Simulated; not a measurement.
# O5VNd2, r2SCAN: a self-consistent calculation at fixed positions

Program: an electronic-structure code (development build), plane waves with its own PAW datasets. The system is an isolated atom, molecule or cluster in a periodic box.

## Input

Lengths are in Å, energies in eV and positions fractional. Keys for the starting density, mixing and convergence are left out.

```yaml
crystal:
  lattice:
    - [14.552515, 0.0, 0.0]
    - [0.0, 14.552515, 0.0]
    - [0.0, 0.0, 14.552515]
  atoms:
    - { symbol: O, position: [0.5, 0.5, 0.5] }
    - { symbol: V, position: [0.5, 0.59659509, 0.566895932] }
    - { symbol: O, position: [0.5, 0.69319018, 0.5] }
    - { symbol: O, position: [0.40340491, 0.59659509, 0.633791864] }
    - { symbol: O, position: [0.59659509, 0.59659509, 0.633791864] }
    - { symbol: Nd, position: [0.5, 0.59659509, 0.343909492] }
    - { symbol: Nd, position: [0.5, 0.342397485, 0.455402712] }
    - { symbol: O, position: [0.657602515, 0.342397485, 0.410805424] }
kpoints:
  mp_grid: { grid: [1, 1, 1], shift: [0.0, 0.0, 0.0] }
magnetization:
  spin_polarized: false
scf:
  occupations: { method: fermi_dirac }
  lower_state_search: standard
hamiltonian:
  pseudopotentials: { kind: paw }
  xc: r2scan
total_charge: 1
basis:
  ecutwfc: 500
```

## Result

- Free energy: -20436.2062 eV per cell, -2554.5258 eV per atom (its zero depends on the PAW datasets)
- Energy extrapolated to zero smearing: -20435.7534 eV per cell
- Valence electrons: 70
- k-points at the start of the run: 1
- Spin: not polarised

Electrons near each atom are the smooth valence density's integral over a sphere (radii in Å: O 0.95, V 1.40, Nd 1.40). The spheres may overlap, only waves up to 11 Å⁻¹ are summed, and the values aren't ionic charges.

| Atom | Electrons |
|---|---|
| O 1 | 5.74 |
| V 2 | 14.86 |
| O 3 | 5.63 |
| O 4 | 5.55 |
| O 5 | 5.55 |
| Nd 6 | 11.42 |
| Nd 7 | 11.45 |
| O 8 | 5.34 |

Long-wave Fourier components of the smooth valence density, as its integral over the cell times exp(-iG·r), in electrons:

| h k l | d, Å | Re | Im |
|---|---|---|---|
| 0 0 1 | 14.553 | -56.4 | -2.78 |
| 0 1 0 | 14.553 | -49.4 | 11.3 |
| 1 0 0 | 14.553 | -63.3 | 5.47 |
| 0 1 1 | 10.290 | 30.9 | -6.14 |
| 0 1 -1 | 10.290 | 47.0 | -6.77 |
| 1 0 1 | 10.290 | 54.2 | -1.79 |
| 1 0 -1 | 10.290 | 48.4 | -7.29 |
| 1 1 0 | 10.290 | 49.4 | -15.2 |
| 1 -1 0 | 10.290 | 40.4 | 9.33 |
| 1 1 1 | 8.402 | -35.2 | 6.89 |
| 1 1 -1 | 8.402 | -43.6 | 13.1 |
| 1 -1 1 | 8.402 | -39.2 | -3.52 |
| 1 -1 -1 | 8.402 | -24.6 | -6.77 |
| 0 0 2 | 7.276 | 26.5 | 1.85 |

This state isn't known to be the ground state.
